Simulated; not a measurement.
# LuBi2C4Br, a composed functional: a self-consistent calculation at fixed positions

Program: an electronic-structure code (development build), plane waves with its own PAW datasets. The cell is a known structure type with other elements put in, then strained and with its atoms displaced. It was generated, and needn't be a real material.

## Input

Lengths are in Å, energies in eV and positions fractional. Keys for the starting density, mixing and convergence are left out.

```yaml
crystal:
  lattice:
    - [3.784432, -0.067569, 0.006707]
    - [-0.067569, 3.797888, 0.007207]
    - [0.015926, 0.017114, 8.799798]
  atoms:
    - { symbol: Lu, position: [0.988048, 0.997311, 0.000824] }
    - { symbol: Bi, position: [0.488206, 0.49199, 0.729339] }
    - { symbol: Bi, position: [0.516819, 0.509856, 0.280579] }
    - { symbol: C, position: [0.51295, 0.015012, 0.856804] }
    - { symbol: C, position: [0.015356, 0.489492, 0.84828] }
    - { symbol: C, position: [0.491515, 0.004604, 0.152211] }
    - { symbol: C, position: [0.012287, 0.499983, 0.147077] }
    - { symbol: Br, position: [0.976034, 0.982161, 0.504037] }
kpoints:
  mp_grid: { grid: [5, 5, 2], shift: [0.5, 0.5, 0.5] }
magnetization:
  spin_polarized: false
scf:
  occupations: { method: methfessel_paxton, width: 0.1189 }
  lower_state_search: "off"
hamiltonian:
  pseudopotentials: { kind: paw }
  xc: { exchange: r2scan, correlation: pbesol }
basis:
  ecutwfc: 500
```

## Result

- Free energy: -43403.6524 eV per cell, -5425.4566 eV per atom (its zero depends on the PAW datasets)
- Energy extrapolated to zero smearing: -43403.6514 eV per cell
- Valence electrons: 78
- k-points at the start of the run: 25
- Spin: not polarised

Electrons near each atom are the smooth valence density's integral over a sphere (radii in Å: Lu 1.40, Bi 1.40, C 1.06, Br 1.40). The spheres may overlap, only waves up to 11 Å⁻¹ are summed, and the values aren't ionic charges.

| Atom | Electrons |
|---|---|
| Lu 1 | 23.50 |
| Bi 2 | 13.15 |
| Bi 3 | 13.04 |
| C 4 | 3.75 |
| C 5 | 3.77 |
| C 6 | 3.70 |
| C 7 | 3.70 |
| Br 8 | 6.17 |

Long-wave Fourier components of the smooth valence density, as its integral over the cell times exp(-iG·r), in electrons:

| h k l | d, Å | Re | Im |
|---|---|---|---|
| 0 0 1 | 8.800 | 21.9 | 0.12 |
| 0 0 2 | 4.400 | 1.35 | 0.87 |
| 0 1 0 | 3.796 | 4.14 | 0.35 |
| 1 0 0 | 3.783 | 4.14 | 1.96 |
| 0 1 1 | 3.491 | 19.3 | -0.70 |
| 0 1 -1 | 3.481 | 16.7 | -0.22 |
| 1 0 1 | 3.480 | 19.2 | 0.55 |
| 1 0 -1 | 3.470 | 16.5 | 0.52 |
| 0 0 3 | 2.933 | 12.8 | -0.55 |
| 0 1 2 | 2.880 | 33.9 | -0.44 |
| 1 0 2 | 2.874 | 32.8 | 0.29 |
| 0 1 -2 | 2.869 | 33.6 | 1.70 |
| 1 0 -2 | 2.863 | 34.0 | 2.87 |
| 1 -1 0 | 2.728 | 24.2 | 1.21 |

This state isn't known to be the ground state.
